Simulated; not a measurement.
# Ga2Ag2S4, r2SCAN: a self-consistent calculation at fixed positions

Program: an electronic-structure code (development build), plane waves with its own PAW datasets. The cell is a known structure type with other elements put in, at an estimated volume. It was generated, and needn't be a real material.

## Input

Lengths are in Å, energies in eV and positions fractional. Keys for the starting density, mixing and convergence are left out.

```yaml
crystal:
  lattice:
    - [3.360256, 5.526689, 0.0]
    - [3.360256, -5.526689, 0.0]
    - [2.087511, 0.0, -4.917862]
  atoms:
    - { symbol: Ga, position: [0.9967, 0.0033, 0.75] }
    - { symbol: Ga, position: [0.0033, 0.9967, 0.25] }
    - { symbol: Ag, position: [0.3547, 0.6453, 0.75] }
    - { symbol: Ag, position: [0.6453, 0.3547, 0.25] }
    - { symbol: S, position: [0.28, 0.08, 0.908] }
    - { symbol: S, position: [0.92, 0.72, 0.592] }
    - { symbol: S, position: [0.72, 0.92, 0.092] }
    - { symbol: S, position: [0.08, 0.28, 0.408] }
kpoints:
  mp_grid: { grid: [4, 4, 4], shift: [0.5, 0.5, 0.5] }
magnetization:
  spin_polarized: false
scf:
  occupations: { method: fermi_dirac }
  lower_state_search: "off"
hamiltonian:
  pseudopotentials: { kind: paw }
  xc: r2scan
basis:
  ecutwfc: 500
```

## Result

- Free energy: -26410.3644 eV per cell, -3301.2955 eV per atom (its zero depends on the PAW datasets)
- Energy extrapolated to zero smearing: -26410.3641 eV per cell
- Valence electrons: 88
- k-points at the start of the run: 20
- Spin: not polarised

Electrons near each atom are the smooth valence density's integral over a sphere (radii in Å: Ga 1.40, Ag 1.40, S 1.32). The spheres may overlap, only waves up to 11 Å⁻¹ are summed, and the values aren't ionic charges.

| Atom | Electrons |
|---|---|
| Ga 1 | 13.50 |
| Ga 2 | 13.50 |
| Ag 3 | 17.68 |
| Ag 4 | 17.68 |
| S 5 | 5.71 |
| S 6 | 5.71 |
| S 7 | 5.71 |
| S 8 | 5.71 |

Long-wave Fourier components of the smooth valence density, as the integral over the cell of the density times exp(-iG·r), in electrons:

| h k l | d, Å | Re | Im |
|---|---|---|---|
| 1 -1 0 | 5.527 | 20.3 | 0.00 |
| 0 1 0 | 5.398 | 8.97 | 0.00 |
| 1 0 0 | 5.398 | 8.97 | 0.00 |
| 0 1 1 | 4.473 | -18.8 | 0.00 |
| 1 0 1 | 4.473 | 18.8 | 0.00 |
| 1 -1 1 | 3.674 | -21.0 | 0.00 |
| 1 -1 -1 | 3.674 | 21.0 | 0.00 |
| 1 -2 0 | 3.166 | 41.1 | 0.00 |
| 2 -1 0 | 3.166 | 41.1 | 0.00 |
| 0 1 -1 | 3.141 | 27.0 | 0.00 |
| 1 0 -1 | 3.141 | -27.0 | 0.00 |
| 1 1 0 | 3.093 | 37.4 | 0.00 |
| 1 -2 -1 | 2.943 | -3.52 | 0.00 |
| 2 -1 1 | 2.943 | 3.52 | 0.00 |

This state isn't known to be the ground state.
